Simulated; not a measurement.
# YRh3B, r2SCAN +U: a self-consistent calculation at fixed positions

Program: an electronic-structure code (development build), plane waves with its own PAW datasets. The cell is strained, with displaced atoms. It was generated, and needn't be a real material.

## Input

Lengths are in Å, energies in eV and positions fractional. Keys for the starting density, mixing and convergence are left out.

```yaml
crystal:
  lattice:
    - [4.17309, -0.006106, 0.000388]
    - [-0.006106, 4.179213, -0.000168]
    - [0.000388, -0.000168, 4.177158]
  atoms:
    - { symbol: "Y", position: [0.003099, 0.989093, 0.00597] }
    - { symbol: Rh, position: [0.989538, 0.490463, 0.504881] }
    - { symbol: Rh, position: [0.479921, 0.014329, 0.515463] }
    - { symbol: Rh, position: [0.514719, 0.512753, 0.009191] }
    - { symbol: B, position: [0.495404, 0.484202, 0.500353] }
kpoints:
  mp_grid: { grid: [4, 4, 4], shift: [0.5, 0.0, 0.5] }
magnetization:
  spin_polarized: false
scf:
  occupations: { method: gaussian, width: 0.174 }
  lower_state_search: "off"
hamiltonian:
  pseudopotentials: { kind: paw }
  xc: r2scan
  hubbard:
    projectors: all-electron-ortho-atomic
    sites: [{ species: Rh, l: d, u_eff: 3.48 }]
basis:
  ecutwfc: 500
```

## Result

- Free energy: -23259.1989 eV per cell, -4651.8398 eV per atom (its zero depends on the PAW datasets)
- Energy extrapolated to zero smearing: -23259.1709 eV per cell
- Valence electrons: 65
- k-points at the start of the run: 32
- Spin: not polarised

Electrons near each atom are the smooth valence density's integral over a sphere (radii in Å: Y 1.40, Rh 1.40, B 1.15). The spheres may overlap, only waves up to 11 Å⁻¹ are summed, and the values aren't ionic charges.

| Atom | Electrons |
|---|---|
| Y 1 | 8.90 |
| Rh 2 | 16.61 |
| Rh 3 | 16.63 |
| Rh 4 | 16.60 |
| B 5 | 3.42 |

Eigenvalues of the Hubbard occupation matrices (for one spin):

- Rh 2 4d: 0.77 0.78 0.84 0.90 0.94
- Rh 3 4d: 0.77 0.77 0.84 0.90 0.94
- Rh 4 4d: 0.77 0.78 0.84 0.90 0.94

Long-wave Fourier components of the smooth valence density, as its integral over the cell times exp(-iG·r), in electrons:

| h k l | d, Å | Re | Im |
|---|---|---|---|
| 0 1 0 | 4.179 | -8.13 | -0.65 |
| 0 0 1 | 4.177 | -8.09 | 0.67 |
| 1 0 0 | 4.173 | -7.99 | 0.24 |
| 1 -1 0 | 2.957 | -4.06 | -3.06 |
| 0 1 -1 | 2.954 | -4.37 | 1.82 |
| 0 1 1 | 2.954 | -4.02 | 4.09 |
| 1 0 1 | 2.953 | -4.18 | 1.28 |
| 1 0 -1 | 2.952 | -4.50 | 1.82 |
| 1 1 0 | 2.949 | -4.38 | -3.11 |
| 1 -1 1 | 2.414 | 28.9 | -0.19 |
| 1 -1 -1 | 2.413 | 28.5 | 3.28 |
| 1 1 1 | 2.409 | 28.6 | -1.77 |
| 1 1 -1 | 2.409 | 28.7 | 1.71 |
| 0 2 0 | 2.090 | 24.7 | -1.05 |

This state isn't known to be the ground state.
